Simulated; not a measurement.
# Mo, r2SCAN: a self-consistent calculation at fixed positions

Program: an electronic-structure code (development build), plane waves with its own PAW datasets. The cell is a known structure type with other elements put in, at an estimated volume. It was generated, and needn't be a real material.

## Input

Lengths are in Å, energies in eV and positions fractional. Keys for the starting density, mixing and convergence are left out.

```yaml
crystal:
  lattice:
    - [0.0, 2.064835, 2.064835]
    - [2.064835, 0.0, 2.064835]
    - [2.064835, 2.064835, 0.0]
  atoms:
    - { symbol: Mo, position: [0.0, 0.0, 0.0] }
kpoints:
  mp_grid: { grid: [7, 7, 7], shift: [0.0, 0.0, 0.0] }
magnetization:
  spin_polarized: false
scf:
  occupations: { method: gaussian, width: 0.1044 }
  lower_state_search: "off"
hamiltonian:
  pseudopotentials: { kind: paw }
  xc: r2scan
basis:
  ecutwfc: 500
```

## Result

- Free energy: -4966.9444 eV per cell, -4966.9444 eV per atom (its zero depends on the PAW datasets)
- Energy extrapolated to zero smearing: -4966.9358 eV per cell
- Valence electrons: 14
- k-points at the start of the run: 20
- Spin: not polarised

Electrons near each atom are the smooth valence density's integral over a sphere (radii in Å: Mo 1.40). The spheres may overlap, only waves up to 11 Å⁻¹ are summed, and the values aren't ionic charges.

| Atom | Electrons |
|---|---|
| Mo 1 | 12.56 |

Long-wave Fourier components of the smooth valence density, as its integral over the cell times exp(-iG·r), in electrons:

| h k l | d, Å | Re | Im |
|---|---|---|---|
| 0 0 1 | 2.384 | 5.73 | 0.00 |
| 0 1 0 | 2.384 | 5.73 | 0.00 |
| 1 0 0 | 2.384 | 5.73 | 0.00 |
| 1 1 1 | 2.384 | 5.73 | 0.00 |
| 0 1 1 | 2.065 | 4.53 | 0.00 |
| 1 0 1 | 2.065 | 4.53 | 0.00 |
| 1 1 0 | 2.065 | 4.53 | 0.00 |
| 0 1 -1 | 1.460 | 2.09 | 0.00 |
| 1 0 -1 | 1.460 | 2.09 | 0.00 |
| 1 1 2 | 1.460 | 2.09 | 0.00 |
| 1 2 1 | 1.460 | 2.09 | 0.00 |
| 1 -1 0 | 1.460 | 2.09 | 0.00 |
| 2 1 1 | 1.460 | 2.09 | 0.00 |
| 0 1 2 | 1.245 | 1.04 | 0.00 |

This state isn't known to be the ground state.
